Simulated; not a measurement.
# TlClO4F6CoHf, LDA: a self-consistent calculation at fixed positions

Program: an electronic-structure code (development build), plane waves with its own PAW datasets. The cell is a stack of two films. It was generated, and needn't be a real material.

## Input

Lengths are in Å, energies in eV and positions fractional. Keys for the starting density, mixing and convergence are left out.

```yaml
crystal:
  lattice:
    - [5.248967, 0.017909, -0.000745]
    - [-0.025716, -7.509297, -0.001203]
    - [-0.000826, 0.000929, 5.807099]
  atoms:
    - { symbol: Tl, position: [0.293749, 0.081223, 0.363232] }
    - { symbol: Cl, position: [0.322723, 0.556175, 0.372801] }
    - { symbol: O, position: [0.568361, 0.430443, 0.350968] }
    - { symbol: O, position: [0.05746, 0.439727, 0.358291] }
    - { symbol: O, position: [0.284937, 0.71585, 0.12092] }
    - { symbol: O, position: [0.793553, 0.19347, 0.116729] }
    - { symbol: F, position: [0.450132, 0.606609, 0.571211] }
    - { symbol: F, position: [0.326562, 0.902065, 0.854272] }
    - { symbol: F, position: [0.865442, 0.79667, 0.748958] }
    - { symbol: F, position: [0.679839, 0.413139, 0.849436] }
    - { symbol: F, position: [0.733099, 0.150918, 0.610426] }
    - { symbol: F, position: [0.249282, 0.238837, 0.664091] }
    - { symbol: Co, position: [0.058367, 0.485871, 0.701886] }
    - { symbol: Hf, position: [0.025607, 0.030341, 0.739906] }
kpoints:
  mp_grid: { grid: [4, 3, 3], shift: [0.5, 0.5, 0.0] }
magnetization:
  spin_polarized: false
scf:
  occupations: { method: fermi_dirac }
hamiltonian:
  pseudopotentials: { kind: paw }
  xc: lda
basis:
  ecutwfc: 420
```

## Result

- Free energy: -39691.3391 eV per cell, -2835.0956 eV per atom (its zero depends on the PAW datasets)
- Energy extrapolated to zero smearing: -39691.0893 eV per cell
- Valence electrons: 129
- k-points at the start of the run: 18
- Spin: not polarised

Electrons near each atom are the smooth valence density's integral over a sphere (radii in Å: Tl 1.40, Cl 1.28, O 0.95, F 0.96, Co 1.39, Hf 1.40). The spheres may overlap, only waves up to 11 Å⁻¹ are summed, and the values aren't ionic charges.

| Atom | Electrons |
|---|---|
| Tl 1 | 11.25 |
| Cl 2 | 9.00 |
| O 3 | 5.60 |
| O 4 | 5.58 |
| O 5 | 5.31 |
| O 6 | 5.19 |
| F 7 | 7.04 |
| F 8 | 6.67 |
| F 9 | 6.69 |
| F 10 | 6.49 |
| F 11 | 6.70 |
| F 12 | 6.77 |
| Co 13 | 16.09 |
| Hf 14 | 24.49 |

Long-wave Fourier components of the smooth valence density, as its integral over the cell times exp(-iG·r), in electrons:

| h k l | d, Å | Re | Im |
|---|---|---|---|
| 0 1 0 | 7.509 | 2.94 | -15.0 |
| 0 0 1 | 5.807 | -21.5 | 38.7 |
| 1 0 0 | 5.249 | 22.9 | -19.7 |
| 0 1 -1 | 4.594 | 7.72 | -3.98 |
| 0 1 1 | 4.593 | 8.94 | 22.4 |
| 1 -1 0 | 4.316 | 4.56 | 3.19 |
| 1 1 0 | 4.288 | 19.8 | -9.01 |
| 1 0 -1 | 3.894 | 3.29 | -21.8 |
| 1 0 1 | 3.893 | -3.76 | 41.4 |
| 0 2 0 | 3.755 | 30.8 | -10.6 |
| 1 -1 -1 | 3.464 | -9.32 | -22.2 |
| 1 -1 1 | 3.464 | -10.9 | 8.28 |
| 1 1 -1 | 3.450 | 7.96 | -7.59 |
| 1 1 1 | 3.449 | 11.5 | -2.22 |

This state isn't known to be the ground state.
